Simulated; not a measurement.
# F6Ag2Cs2, a composed functional: a self-consistent calculation at fixed positions

Program: an electronic-structure code (development build), plane waves with its own PAW datasets. The cell is strained, with displaced atoms. It was generated, and needn't be a real material.

## Input

Lengths are in Å, energies in eV and positions fractional. Keys for the starting density, mixing and convergence are left out.

```yaml
crystal:
  lattice:
    - [-3.264735, 3.256151, 4.180209]
    - [3.248566, -3.261161, 4.17171]
    - [3.208577, 3.205004, -4.184025]
  atoms:
    - { symbol: F, position: [0.716719, 0.2399, 0.95058] }
    - { symbol: F, position: [0.223453, 0.268057, 0.518404] }
    - { symbol: F, position: [0.273236, 0.762694, 0.041922] }
    - { symbol: F, position: [0.758777, 0.726928, 0.495893] }
    - { symbol: Ag, position: [0.508871, 0.994584, 0.481223] }
    - { symbol: Ag, position: [0.005072, 0.491995, 0.498594] }
    - { symbol: Cs, position: [0.261287, 0.246886, 0.991076] }
    - { symbol: Cs, position: [0.758116, 0.747648, 0.982748] }
    - { symbol: F, position: [0.733425, 0.224823, 0.482636] }
    - { symbol: F, position: [0.25762, 0.729765, 0.496805] }
kpoints:
  mp_grid: { grid: [2, 2, 3], shift: [0, 0, 0] }
magnetization:
  spin_polarized: false
scf:
  occupations: { method: fermi_dirac, width: 0.0498 }
hamiltonian:
  pseudopotentials: { kind: paw }
  xc:
    exchange: pbe
    correlation: pbe
    exx: [{ coeff: 0.212, omega: 0.443 }, { coeff: 0.039 }]
basis:
  ecutwfc: 420
```

## Result

The hybrid ran on the mesh above. Its free energy and density were then corrected to a 4×4×4 mesh, by adding the change that a PBE run showed between the two meshes.

- Free energy: -31385.2674 eV per cell, -3138.5267 eV per atom (its zero depends on the PAW datasets)
- Valence electrons: 98
- k-points at the start of the run: 8
- Spin: not polarised

Electrons near each atom are the smooth valence density's integral over a sphere (radii in Å: F 0.96, Ag 1.40, Cs 1.40). The spheres may overlap, only waves up to 11 Å⁻¹ are summed, and the values aren't ionic charges.

| Atom | Electrons |
|---|---|
| F 1 | 6.69 |
| F 2 | 6.71 |
| F 3 | 6.72 |
| F 4 | 6.69 |
| Ag 5 | 18.22 |
| Ag 6 | 18.02 |
| Cs 7 | 6.71 |
| Cs 8 | 6.71 |
| F 9 | 6.75 |
| F 10 | 6.70 |

Long-wave Fourier components of the smooth valence density, as its integral over the cell times exp(-iG·r), in electrons:

| h k l | d, Å | Re | Im |
|---|---|---|---|
| 1 0 -1 | 5.118 | -0.61 | -2.34 |
| 0 1 -1 | 5.113 | -1.22 | 2.08 |
| 1 0 0 | 5.107 | -1.90 | 0.36 |
| 0 1 0 | 5.098 | -0.57 | -0.24 |
| 1 -1 0 | 4.607 | -33.0 | 3.26 |
| 0 0 1 | 4.528 | -33.3 | -1.02 |
| 1 1 -1 | 4.176 | 32.7 | -0.56 |
| 1 -1 1 | 3.230 | 22.6 | -1.75 |
| 1 -1 -1 | 3.228 | 21.8 | -8.13 |
| 2 0 -1 | 3.097 | -21.0 | 6.25 |
| 0 2 -1 | 3.091 | -21.1 | 3.50 |
| 1 1 -2 | 3.075 | -20.5 | 2.94 |
| 1 1 0 | 3.064 | -21.2 | 1.64 |
| 2 -1 -1 | 2.749 | -4.79 | 1.09 |

This state isn't known to be the ground state.
